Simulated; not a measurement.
# Ba3V2O8, LDA +U: a self-consistent calculation at fixed positions

Program: an electronic-structure code (development build), plane waves with its own PAW datasets. The cell is strained, with displaced atoms. It was generated, and needn't be a real material.

## Input

Lengths are in Å, energies in eV and positions fractional. Keys for the starting density, mixing and convergence are left out.

```yaml
crystal:
  lattice:
    - [2.86683274, 1.42576473, 7.05785414]
    - [-2.75955054, 1.47057504, 7.00361572]
    - [0.09244797, -3.75507042, 7.23268826]
  atoms:
    - { symbol: Ba, position: [0.98952578, 0.99407751, 0.00507235] }
    - { symbol: Ba, position: [0.79599134, 0.78794739, 0.80428029] }
    - { symbol: Ba, position: [0.17459456, 0.21641226, 0.2165119] }
    - { symbol: V, position: [0.62683998, 0.57741392, 0.57700297], spin: 2.0 }
    - { symbol: V, position: [0.42123068, 0.39481821, 0.39947199], spin: 2.0 }
    - { symbol: O, position: [0.68134449, 0.6455593, 0.66991108] }
    - { symbol: O, position: [0.35373735, 0.30082068, 0.35096207] }
    - { symbol: O, position: [0.72548832, 0.23227542, 0.7451241] }
    - { symbol: O, position: [0.72792717, 0.69085011, 0.26931663] }
    - { symbol: O, position: [0.2452728, 0.71781136, 0.75100983] }
    - { symbol: O, position: [0.24392378, 0.76404529, 0.27883254] }
    - { symbol: O, position: [0.76863153, 0.26298992, 0.26786454] }
    - { symbol: O, position: [0.2771656, 0.27805105, 0.74403802] }
kpoints:
  mp_grid: { grid: [4, 4, 4], shift: [0.5, 0.0, 0.5] }
magnetization:
  spin_polarized: true
scf:
  occupations: { method: fermi_dirac }
hamiltonian:
  pseudopotentials: { kind: paw }
  xc: lda
  hubbard:
    projectors: all-electron-ortho-atomic
    sites: [{ species: V, l: d, u_eff: 2.71 }]
basis:
  ecutwfc: 420
```

## Result

- Free energy: -27511.1450 eV per cell, -2116.2419 eV per atom (its zero depends on the PAW datasets)
- Energy extrapolated to zero smearing: -27511.1450 eV per cell
- Valence electrons: 104
- k-points at the start of the run: 32
- Spin: collinear, with every site's spin moment under 0.01 μB

Electrons near each atom are the smooth valence density's integral over a sphere (radii in Å: Ba 1.40, V 1.40, O 0.95). The spheres may overlap, only waves up to 11 Å⁻¹ are summed, and the values aren't ionic charges.

| Atom | Electrons |
|---|---|
| Ba 1 | 7.36 |
| Ba 2 | 7.34 |
| Ba 3 | 7.36 |
| V 4 | 15.75 |
| V 5 | 15.66 |
| O 6 | 5.85 |
| O 7 | 5.95 |
| O 8 | 5.73 |
| O 9 | 5.78 |
| O 10 | 5.62 |
| O 11 | 5.65 |
| O 12 | 5.74 |
| O 13 | 5.63 |

Long-wave Fourier components of the smooth valence density, as its integral over the cell times exp(-iG·r), in electrons:

| h k l | d, Å | Re | Im |
|---|---|---|---|
| 1 1 1 | 7.081 | 1.90 | 0.19 |
| 0 0 1 | 5.136 | -16.5 | -1.12 |
| 0 1 0 | 4.788 | -16.9 | -2.52 |
| 1 0 0 | 4.767 | -12.7 | 3.77 |
| 1 0 1 | 4.602 | 10.1 | -1.76 |
| 1 1 0 | 4.525 | 9.16 | -0.38 |
| 0 1 1 | 4.499 | 9.51 | 1.54 |
| 1 1 2 | 3.867 | -19.2 | 0.70 |
| 2 1 1 | 3.570 | -20.3 | 1.29 |
| 2 2 2 | 3.540 | -25.3 | -0.23 |
| 1 2 1 | 3.537 | -16.8 | -2.39 |
| 2 1 2 | 3.320 | 21.8 | 1.15 |
| 1 2 2 | 3.249 | 18.8 | 1.60 |
| 2 2 1 | 3.167 | 21.8 | 0.64 |

This state isn't known to be the ground state.
